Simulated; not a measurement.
# Hg8O4Cl4, PBE: a self-consistent calculation at fixed positions

Program: an electronic-structure code (development build), plane waves with its own PAW datasets. The cell is disordered. It was generated, and needn't be a real material.

## Input

Lengths are in Å, energies in eV and positions fractional. Keys for the starting density, mixing and convergence are left out.

```yaml
crystal:
  lattice:
    - [6.367578, 0.371806, -1.775864]
    - [-0.295531, 6.141564, 0.379757]
    - [0.473347, -0.170383, 8.381238]
  atoms:
    - { symbol: Hg, position: [0.01055, 0.022499, 0.793281] }
    - { symbol: Hg, position: [0.717499, 0.648755, 0.225193] }
    - { symbol: Hg, position: [0.618728, 0.519311, 0.866274] }
    - { symbol: Hg, position: [0.557031, 0.027462, 0.821678] }
    - { symbol: Hg, position: [0.711142, 0.14783, 0.259684] }
    - { symbol: Hg, position: [0.199422, 0.999775, 0.310167] }
    - { symbol: Hg, position: [0.241928, 0.353891, 0.619319] }
    - { symbol: Hg, position: [0.28862, 0.511928, 0.279354] }
    - { symbol: O, position: [0.274779, 0.728646, 0.75605] }
    - { symbol: O, position: [0.34596, 0.836893, 0.015949] }
    - { symbol: O, position: [0.890838, 0.937965, 0.064092] }
    - { symbol: O, position: [0.682134, 0.271841, 0.548107] }
    - { symbol: Cl, position: [0.326704, 0.223964, 0.029195] }
    - { symbol: Cl, position: [0.051323, 0.603771, 0.958145] }
    - { symbol: Cl, position: [0.50303, 0.757299, 0.546146] }
    - { symbol: Cl, position: [0.995023, 0.746992, 0.523651] }
kpoints:
  mp_grid: { grid: [3, 3, 3], shift: [0.5, 0.5, 0.0] }
magnetization:
  spin_polarized: false
scf:
  occupations: { method: fermi_dirac }
  lower_state_search: "off"
hamiltonian:
  pseudopotentials: { kind: paw }
  xc: pbe
basis:
  ecutwfc: 420
```

## Result

- Free energy: -117079.4556 eV per cell, -7317.4660 eV per atom (its zero depends on the PAW datasets)
- Energy extrapolated to zero smearing: -117079.2817 eV per cell
- Valence electrons: 212
- k-points at the start of the run: 14
- Spin: not polarised

Electrons near each atom are the smooth valence density's integral over a sphere (radii in Å: Hg 1.40, O 0.95, Cl 1.28). The spheres may overlap, only waves up to 11 Å⁻¹ are summed, and the values aren't ionic charges.

| Atom | Electrons |
|---|---|
| Hg 1 | 18.33 |
| Hg 2 | 18.41 |
| Hg 3 | 18.40 |
| Hg 4 | 18.37 |
| Hg 5 | 18.37 |
| Hg 6 | 18.37 |
| Hg 7 | 18.42 |
| Hg 8 | 18.43 |
| O 9 | 5.31 |
| O 10 | 5.29 |
| O 11 | 5.33 |
| O 12 | 5.25 |
| Cl 13 | 6.13 |
| Cl 14 | 6.05 |
| Cl 15 | 6.12 |
| Cl 16 | 6.10 |

Long-wave Fourier components of the smooth valence density, as its integral over the cell times exp(-iG·r), in electrons:

| h k l | d, Å | Re | Im |
|---|---|---|---|
| 0 0 1 | 8.195 | 9.04 | -3.36 |
| 1 0 0 | 6.467 | -16.8 | -8.42 |
| 0 1 0 | 6.156 | 9.67 | 0.49 |
| 1 0 -1 | 5.707 | -12.2 | 21.9 |
| 0 1 1 | 5.014 | 14.2 | 18.6 |
| 0 1 -1 | 4.834 | 0.51 | 3.40 |
| 1 0 1 | 4.617 | -2.40 | 16.8 |
| 1 1 0 | 4.462 | 15.1 | 9.10 |
| 1 -1 0 | 4.455 | 22.0 | 0.95 |
| 1 -1 -1 | 4.238 | 4.65 | -12.6 |
| 1 1 -1 | 4.134 | 1.46 | -6.03 |
| 0 0 2 | 4.097 | -52.7 | 22.1 |
| 1 0 -2 | 3.855 | 11.7 | 2.56 |
| 1 1 1 | 3.735 | 3.63 | -9.69 |

This state isn't known to be the ground state.
